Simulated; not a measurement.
# Rb2La2S3, PBE: a self-consistent calculation at fixed positions

Program: an electronic-structure code (development build), plane waves with its own PAW datasets. The cell is a crystal's, with a point defect. It was generated, and needn't be a real material.

## Input

Lengths are in Å, energies in eV and positions fractional. Keys for the starting density, mixing and convergence are left out.

```yaml
crystal:
  lattice:
    - [6.399701, 3.681365, -0.010541]
    - [-2.150391, 3.711082, -0.013277]
    - [2.135658, 1.201354, 7.563697]
  atoms:
    - { symbol: Rb, position: [0.991725, 0.024567, 8.0e-06] }
    - { symbol: Rb, position: [0.512649, 0.542495, 0.993997] }
    - { symbol: La, position: [0.004649, 0.48188, 0.491062] }
    - { symbol: La, position: [0.49822, 0.034464, 0.497631] }
    - { symbol: S, position: [0.238789, 0.521106, 0.736782] }
    - { symbol: S, position: [0.226287, 0.984966, 0.294422] }
    - { symbol: S, position: [0.72676, 0.46803, 0.306261] }
kpoints:
  mp_grid: { grid: [3, 4, 3], shift: [0.0, 0.0, 0.0] }
magnetization:
  spin_polarized: false
scf:
  occupations: { method: fermi_dirac }
  lower_state_search: "off"
hamiltonian:
  pseudopotentials: { kind: paw }
  xc: pbe
basis:
  ecutwfc: 420
```

## Result

- Free energy: -21751.2941 eV per cell, -3107.3277 eV per atom (its zero depends on the PAW datasets)
- Energy extrapolated to zero smearing: -21751.2157 eV per cell
- Valence electrons: 58
- k-points at the start of the run: 19
- Spin: not polarised

Electrons near each atom are the smooth valence density's integral over a sphere (radii in Å: Rb 1.40, La 1.40, S 1.32). The spheres may overlap, only waves up to 11 Å⁻¹ are summed, and the values aren't ionic charges.

| Atom | Electrons |
|---|---|
| Rb 1 | 7.49 |
| Rb 2 | 7.47 |
| La 3 | 8.16 |
| La 4 | 8.16 |
| S 5 | 5.30 |
| S 6 | 5.35 |
| S 7 | 5.40 |

Long-wave Fourier components of the smooth valence density, as its integral over the cell times exp(-iG·r), in electrons:

| h k l | d, Å | Re | Im |
|---|---|---|---|
| 0 0 1 | 7.567 | -6.55 | -5.13 |
| 1 0 0 | 7.027 | 0.43 | -4.62 |
| 1 0 1 | 6.181 | 4.96 | 1.00 |
| 1 0 -1 | 4.506 | -4.03 | 1.27 |
| 0 1 0 | 4.289 | -3.98 | -1.33 |
| 1 0 2 | 3.862 | -1.33 | 4.45 |
| 0 0 2 | 3.784 | 11.9 | 4.95 |
| 0 1 -1 | 3.741 | 1.70 | 6.20 |
| 0 1 1 | 3.721 | -0.26 | -1.17 |
| 1 -1 0 | 3.663 | -0.91 | -1.97 |
| 1 1 0 | 3.659 | 1.98 | -4.80 |
| 2 0 1 | 3.642 | 0.80 | 3.25 |
| 1 -1 1 | 3.534 | 9.90 | 4.10 |
| 1 1 1 | 3.514 | 9.36 | -2.27 |

This state isn't known to be the ground state.
